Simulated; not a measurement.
# Ag2Be4, a composed functional: a self-consistent calculation at fixed positions

Program: an electronic-structure code (development build), plane waves with its own PAW datasets. The cell is a crystal's, with a point defect. It was generated, and needn't be a real material.

## Input

Lengths are in Å, energies in eV and positions fractional. Keys for the starting density, mixing and convergence are left out.

```yaml
crystal:
  lattice:
    - [0.011419, 3.227051, 3.250101]
    - [3.247722, -0.001202, 3.262722]
    - [3.231317, 3.223266, 0.015203]
  atoms:
    - { symbol: Ag, position: [0.973561, 0.016688, 0.986531] }
    - { symbol: Be, position: [0.223986, 0.259012, 0.235942] }
    - { symbol: Be, position: [0.654457, 0.611233, 0.600054] }
    - { symbol: Be, position: [0.1229, 0.605712, 0.628642] }
    - { symbol: Be, position: [0.614843, 0.644184, 0.101097] }
    - { symbol: Ag, position: [0.612153, 0.132193, 0.647955] }
kpoints:
  mp_grid: { grid: [5, 5, 5], shift: [0.5, 0.5, 0.0] }
magnetization:
  spin_polarized: false
scf:
  occupations: { method: gaussian, width: 0.0408 }
  lower_state_search: "off"
hamiltonian:
  pseudopotentials: { kind: paw }
  xc: { exchange: r2scan, correlation: pbe }
basis:
  ecutwfc: 500
```

## Result

- Free energy: -15578.5070 eV per cell, -2596.4178 eV per atom (its zero depends on the PAW datasets)
- Energy extrapolated to zero smearing: -15578.5065 eV per cell
- Valence electrons: 46
- k-points at the start of the run: 63
- Spin: not polarised

Electrons near each atom are the smooth valence density's integral over a sphere (radii in Å: Ag 1.40, Be 1.31). The spheres may overlap, only waves up to 11 Å⁻¹ are summed, and the values aren't ionic charges.

| Atom | Electrons |
|---|---|
| Ag 1 | 18.32 |
| Be 2 | 1.62 |
| Be 3 | 2.20 |
| Be 4 | 2.20 |
| Be 5 | 2.22 |
| Ag 6 | 18.71 |

Long-wave Fourier components of the smooth valence density, as its integral over the cell times exp(-iG·r), in electrons:

| h k l | d, Å | Re | Im |
|---|---|---|---|
| 0 1 0 | 3.748 | 22.0 | -11.1 |
| 1 1 1 | 3.746 | 2.30 | -6.85 |
| 1 0 0 | 3.729 | 2.84 | 11.6 |
| 0 0 1 | 3.723 | 5.19 | 12.6 |
| 1 1 0 | 3.249 | 12.0 | 13.3 |
| 0 1 1 | 3.234 | 15.4 | 12.1 |
| 1 0 1 | 3.226 | 11.2 | -9.39 |
| 1 2 1 | 2.302 | 0.51 | 1.96 |
| 2 1 1 | 2.290 | 19.2 | 2.84 |
| 0 1 -1 | 2.288 | 0.27 | -2.76 |
| 1 -1 0 | 2.285 | 0.08 | 1.43 |
| 1 0 -1 | 2.282 | 19.3 | 2.96 |
| 1 1 2 | 2.282 | 19.1 | -0.23 |
| 2 2 1 | 1.962 | 13.2 | -4.33 |

This state isn't known to be the ground state.
